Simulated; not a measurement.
# V4F6Ge4, r2SCAN +U: a self-consistent calculation at fixed positions

Program: an electronic-structure code (development build), plane waves with its own PAW datasets. The cell is disordered. It was generated, and needn't be a real material.

## Input

Lengths are in Å, energies in eV and positions fractional. Keys for the starting density, mixing and convergence are left out.

```yaml
crystal:
  lattice:
    - [6.26685, -0.990372, -0.400356]
    - [0.14584, 6.424331, -0.999078]
    - [-0.232482, 0.496779, 5.443253]
  atoms:
    - { symbol: V, position: [0.93669, 0.895374, 0.575481] }
    - { symbol: V, position: [0.953982, 0.525663, 0.882251] }
    - { symbol: V, position: [0.640335, 0.234122, 0.488301] }
    - { symbol: V, position: [0.623637, 0.743164, 0.117027] }
    - { symbol: F, position: [0.457325, 0.383099, 0.135868] }
    - { symbol: F, position: [0.054739, 0.890001, 0.048126] }
    - { symbol: F, position: [0.081916, 0.249173, 0.65313] }
    - { symbol: F, position: [0.185645, 0.256466, 0.07074] }
    - { symbol: F, position: [0.268325, 0.775741, 0.936709] }
    - { symbol: F, position: [0.598085, 0.617417, 0.523108] }
    - { symbol: Ge, position: [0.42103, 0.091022, 0.892101] }
    - { symbol: Ge, position: [0.369194, 0.467048, 0.750181] }
    - { symbol: Ge, position: [0.839284, 0.130315, 0.027876] }
    - { symbol: Ge, position: [0.359678, 0.843793, 0.479056] }
  symmetry: { detect: false, time_reversal: true }
kpoints:
  mp_grid: { grid: [3, 3, 4], shift: [0.0, 0.0, 0.0] }
magnetization:
  spin_polarized: true
scf:
  occupations: { method: fermi_dirac }
  lower_state_search: "off"
hamiltonian:
  pseudopotentials: { kind: paw }
  xc: r2scan
  hubbard:
    projectors: all-electron-ortho-atomic
    sites: [{ species: V, l: d, u_eff: 5.55 }]
basis:
  ecutwfc: 500
```

## Result

- Free energy: -33719.7117 eV per cell, -2408.5508 eV per atom (its zero depends on the PAW datasets)
- Energy extrapolated to zero smearing: -33719.6381 eV per cell
- Valence electrons: 150
- k-points at the start of the run: 19
- Spin: collinear
- Total spin moment of the cell: about -0.1 μB

Electrons near each atom are the smooth valence density's integral over a sphere (radii in Å: V 1.40, F 0.96, Ge 1.40). The spheres may overlap, only waves up to 11 Å⁻¹ are summed, and the values aren't ionic charges. The spin moments are the program's own, from other spheres that don't overlap.

| Atom | Electrons | Spin moment, μB |
|---|---|---|
| V 1 | 11.73 | -2.87 |
| V 2 | 11.50 | -2.50 |
| V 3 | 11.55 | 2.61 |
| V 4 | 11.74 | 2.75 |
| F 5 | 6.76 | -0.02 |
| F 6 | 6.73 | -0.02 |
| F 7 | 6.73 | 0.02 |
| F 8 | 6.74 | 0.01 |
| F 9 | 6.77 | 0.01 |
| F 10 | 6.72 | 0.00 |
| Ge 11 | 12.84 | -0.02 |
| Ge 12 | 12.76 | 0.04 |
| Ge 13 | 12.82 | 0.03 |
| Ge 14 | 12.72 | -0.03 |

Long-wave Fourier components of the smooth valence density, as its integral over the cell times exp(-iG·r), in electrons:

| h k l | d, Å | Re | Im |
|---|---|---|---|
| 0 1 0 | 6.434 | 8.70 | -1.75 |
| 1 0 0 | 6.258 | -12.8 | -5.78 |
| 0 0 1 | 5.415 | 17.1 | 19.3 |
| 1 -1 0 | 4.812 | 6.72 | 3.67 |
| 1 0 -1 | 4.381 | -3.66 | -12.6 |
| 0 1 -1 | 4.316 | -5.94 | -0.52 |
| 1 1 0 | 4.218 | 12.0 | 1.07 |
| 0 1 1 | 3.989 | 5.19 | -16.3 |
| 1 0 1 | 3.858 | 22.9 | 1.47 |
| 1 -1 -1 | 3.668 | -2.26 | 7.15 |
| 1 1 -1 | 3.576 | -6.31 | 8.49 |
| 1 -1 1 | 3.530 | 3.51 | -1.78 |
| 0 2 0 | 3.217 | -12.5 | 5.33 |
| 2 0 0 | 3.129 | 14.6 | 16.6 |

This state isn't known to be the ground state.
